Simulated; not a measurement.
# O6Ag4Co2, r2SCAN +U: a self-consistent calculation at fixed positions

Program: an electronic-structure code (development build), plane waves with its own PAW datasets. The cell is a known structure type with other elements put in, at an estimated volume. It was generated, and needn't be a real material.

## Input

Lengths are in Å, energies in eV and positions fractional. Keys for the starting density, mixing and convergence are left out.

```yaml
crystal:
  lattice:
    - [0.0, -3.50362101, 3.13437145]
    - [5.68874267, -1.751811, -1.56718573]
    - [5.68874267, 1.75181001, 1.56718573]
  atoms:
    - { symbol: O, position: [0.0, 0.0, 0.0] }
    - { symbol: O, position: [0.5, 0.5, 0.5] }
    - { symbol: Ag, position: [0.25, 0.6021, 0.1021] }
    - { symbol: Ag, position: [0.75, 0.1021, 0.6021] }
    - { symbol: Ag, position: [0.25, 0.8979, 0.3979] }
    - { symbol: Ag, position: [0.75, 0.3979, 0.8979] }
    - { symbol: Co, position: [0.25, 0.25, 0.75] }
    - { symbol: Co, position: [0.75, 0.75, 0.25] }
    - { symbol: O, position: [0.25, 0.4047, 0.9047] }
    - { symbol: O, position: [0.75, 0.9047, 0.4047] }
    - { symbol: O, position: [0.25, 0.0953, 0.5953] }
    - { symbol: O, position: [0.75, 0.5953, 0.0953] }
kpoints:
  mp_grid: { grid: [4, 4, 4], shift: [0.0, 0.0, 0.0] }
magnetization:
  spin_polarized: true
scf:
  occupations: { method: fermi_dirac }
hamiltonian:
  pseudopotentials: { kind: paw }
  xc: r2scan
  hubbard:
    projectors: all-electron-ortho-atomic
    sites: [{ species: Co, l: d, u_eff: 4.95 }]
basis:
  ecutwfc: 500
```

## Result

- Free energy: -44072.5674 eV per cell, -3672.7140 eV per atom (its zero depends on the PAW datasets)
- Energy extrapolated to zero smearing: -44072.4566 eV per cell
- Valence electrons: 146
- k-points at the start of the run: 36 (the crystal's symmetry wasn't imposed)
- Spin: collinear
- Total spin moment of the cell: about 4.0 μB

Electrons near each atom are the smooth valence density's integral over a sphere (radii in Å: O 0.95, Ag 1.40, Co 1.39). The spheres may overlap, only waves up to 11 Å⁻¹ are summed, and the values aren't ionic charges. The spin moments are the program's own, from other spheres that don't overlap.

| Atom | Electrons | Spin moment, μB |
|---|---|---|
| O 1 | 5.90 | 0.01 |
| O 2 | 5.90 | 0.01 |
| Ag 3 | 18.09 | -0.03 |
| Ag 4 | 18.09 | -0.03 |
| Ag 5 | 18.09 | -0.03 |
| Ag 6 | 18.09 | -0.03 |
| Co 7 | 18.60 | 1.88 |
| Co 8 | 18.60 | 1.88 |
| O 9 | 5.71 | -0.04 |
| O 10 | 5.71 | -0.04 |
| O 11 | 5.71 | -0.04 |
| O 12 | 5.71 | -0.04 |

Long-wave Fourier components of the smooth valence density, as its integral over the cell times exp(-iG·r), in electrons:

| h k l | d, Å | Re | Im |
|---|---|---|---|
| 0 1 1 | 5.689 | 14.5 | 0.00 |
| 1 1 0 | 3.349 | 5.28 | 0.00 |
| 1 0 -1 | 3.349 | 5.28 | 0.00 |
| 1 0 1 | 3.022 | 13.5 | 0.00 |
| 1 -1 0 | 3.022 | 13.5 | 0.00 |
| 0 2 2 | 2.844 | -20.8 | 0.00 |
| 1 2 1 | 2.574 | -41.2 | 0.00 |
| 1 -1 -2 | 2.574 | -41.2 | 0.00 |
| 1 -2 -1 | 2.416 | 54.4 | 0.00 |
| 1 1 2 | 2.416 | 54.4 | 0.00 |
| 0 1 -1 | 2.336 | -69.4 | 0.00 |
| 2 0 0 | 2.336 | -69.4 | 0.00 |
| 0 2 0 | 2.161 | 1.81 | 0.00 |
| 2 1 1 | 2.161 | 1.82 | 0.00 |

This state isn't known to be the ground state.
